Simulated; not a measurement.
# Pd3Gd3Mg3, PBE: a self-consistent calculation at fixed positions

Program: an electronic-structure code (development build), plane waves with its own PAW datasets. The cell is strained, with displaced atoms. It was generated, and needn't be a real material.

## Input

Lengths are in Å, energies in eV and positions fractional. Keys for the starting density, mixing and convergence are left out.

```yaml
crystal:
  lattice:
    - [7.30604, 0.007595, 0.002356]
    - [-3.646443, 6.296508, -0.010752]
    - [0.001269, -0.005956, 3.914145]
  atoms:
    - { symbol: Pd, position: [0.330358, 0.66454, 0.505481] }
    - { symbol: Pd, position: [0.667503, 0.338799, 0.50704] }
    - { symbol: Gd, position: [0.415025, 0.006635, 0.9977] }
    - { symbol: Gd, position: [0.593224, 0.590097, 0.994069] }
    - { symbol: Gd, position: [0.993161, 0.397722, 0.993597] }
    - { symbol: Pd, position: [0.000185, 0.015074, 0.996474] }
    - { symbol: Mg, position: [0.76759, 0.004106, 0.510126] }
    - { symbol: Mg, position: [0.231338, 0.232321, 0.511965] }
    - { symbol: Mg, position: [0.993896, 0.756974, 0.498711] }
kpoints:
  mp_grid: { grid: [3, 3, 5], shift: [0.5, 0.0, 0.5] }
magnetization:
  spin_polarized: false
scf:
  occupations: { method: fermi_dirac }
  lower_state_search: "off"
hamiltonian:
  pseudopotentials: { kind: paw }
  xc: pbe
basis:
  ecutwfc: 420
```

## Result

- Free energy: -54670.8796 eV per cell, -6074.5422 eV per atom (its zero depends on the PAW datasets)
- Energy extrapolated to zero smearing: -54669.5966 eV per cell
- Valence electrons: 138
- k-points at the start of the run: 23
- Spin: not polarised

Electrons near each atom are the smooth valence density's integral over a sphere (radii in Å: Pd 1.40, Gd 1.40, Mg 1.40). The spheres may overlap, only waves up to 11 Å⁻¹ are summed, and the values aren't ionic charges.

| Atom | Electrons |
|---|---|
| Pd 1 | 17.37 |
| Pd 2 | 17.43 |
| Gd 3 | 15.93 |
| Gd 4 | 15.94 |
| Gd 5 | 15.97 |
| Pd 6 | 17.56 |
| Mg 7 | 9.27 |
| Mg 8 | 9.27 |
| Mg 9 | 9.18 |

Long-wave Fourier components of the smooth valence density, as its integral over the cell times exp(-iG·r), in electrons:

| h k l | d, Å | Re | Im |
|---|---|---|---|
| 1 0 0 | 6.326 | 0.62 | 1.58 |
| 1 -1 0 | 6.315 | 0.48 | 1.32 |
| 0 1 0 | 6.300 | -0.34 | -3.18 |
| 0 0 1 | 3.914 | 0.59 | 3.63 |
| 2 -1 0 | 3.653 | 19.3 | 12.3 |
| 1 1 0 | 3.645 | 18.2 | -12.4 |
| 1 -2 0 | 3.638 | 16.9 | -7.21 |
| 1 -1 1 | 3.330 | 8.03 | 1.66 |
| 1 0 -1 | 3.330 | 8.07 | 0.95 |
| 0 1 -1 | 3.329 | 8.92 | -2.14 |
| 1 0 1 | 3.327 | 7.69 | 0.59 |
| 1 -1 -1 | 3.324 | 9.23 | 1.05 |
| 0 1 1 | 3.320 | 10.5 | -2.66 |
| 2 0 0 | 3.163 | 13.1 | 0.72 |

This state isn't known to be the ground state.
